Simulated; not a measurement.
# SmB6, PBE: a self-consistent calculation at fixed positions

Program: an electronic-structure code (development build), plane waves with its own PAW datasets. The cell is strained, with displaced atoms. It was generated, and needn't be a real material.

## Input

Lengths are in Å, energies in eV and positions fractional. Keys for the starting density, mixing and convergence are left out.

```yaml
crystal:
  lattice:
    - [4.046904, 0.010901, -0.001917]
    - [0.010901, 4.061732, 0.001322]
    - [-0.001917, 0.001322, 4.083705]
  atoms:
    - { symbol: Sm, position: [0.509059, 0.53081, 0.497107] }
    - { symbol: B, position: [0.990285, 0.980717, 0.29336] }
    - { symbol: B, position: [0.965371, 0.031124, 0.702217] }
    - { symbol: B, position: [0.294421, 0.993127, 0.000171] }
    - { symbol: B, position: [0.725331, 0.944452, 0.99523] }
    - { symbol: B, position: [0.012564, 0.294032, 0.005727] }
    - { symbol: B, position: [0.015468, 0.682819, 0.974243] }
kpoints:
  mp_grid: { grid: [5, 5, 5], shift: [0.5, 0.0, 0.0] }
magnetization:
  spin_polarized: true
scf:
  occupations: { method: gaussian, width: 0.1069 }
hamiltonian:
  pseudopotentials: { kind: paw }
  xc: pbe
basis:
  ecutwfc: 420
```

## Result

- Free energy: -9182.2009 eV per cell, -1311.7430 eV per atom (its zero depends on the PAW datasets)
- Energy extrapolated to zero smearing: -9182.1874 eV per cell
- Valence electrons: 34
- k-points at the start of the run: 63
- Spin: collinear
- Total spin moment of the cell: about 5.8 μB

Electrons near each atom are the smooth valence density's integral over a sphere (radii in Å: Sm 1.40, B 1.15). The spheres may overlap, only waves up to 11 Å⁻¹ are summed, and the values aren't ionic charges. The spin moments are the program's own, from other spheres that don't overlap.

| Atom | Electrons | Spin moment, μB |
|---|---|---|
| Sm 1 | 13.76 | 5.51 |
| B 2 | 3.72 | 0.00 |
| B 3 | 3.75 | 0.00 |
| B 4 | 3.63 | 0.00 |
| B 5 | 3.93 | 0.00 |
| B 6 | 3.80 | 0.00 |
| B 7 | 3.84 | 0.00 |

Long-wave Fourier components of the smooth valence density, as the integral over the cell of the density times exp(-iG·r), in electrons:

| h k l | d, Å | Re | Im |
|---|---|---|---|
| 0 0 1 | 4.084 | -4.14 | 0.09 |
| 0 1 0 | 4.062 | -4.32 | 2.70 |
| 1 0 0 | 4.047 | -3.92 | 0.91 |
| 0 1 1 | 2.881 | 9.35 | -1.05 |
| 0 1 -1 | 2.879 | 8.98 | -1.20 |
| 1 0 -1 | 2.876 | 9.93 | -1.07 |
| 1 1 0 | 2.874 | 8.90 | -1.91 |
| 1 0 1 | 2.873 | 9.49 | -0.51 |
| 1 -1 0 | 2.859 | 9.70 | 1.88 |
| 1 1 -1 | 2.351 | -8.20 | 1.68 |
| 1 1 1 | 2.350 | -8.37 | 1.37 |
| 1 -1 -1 | 2.343 | -7.53 | -0.56 |
| 1 -1 1 | 2.341 | -8.06 | -1.07 |
| 0 0 2 | 2.042 | 6.76 | 0.38 |

This state isn't known to be the ground state. An open f shell has many self-consistent states, and a run often ends in a higher one.
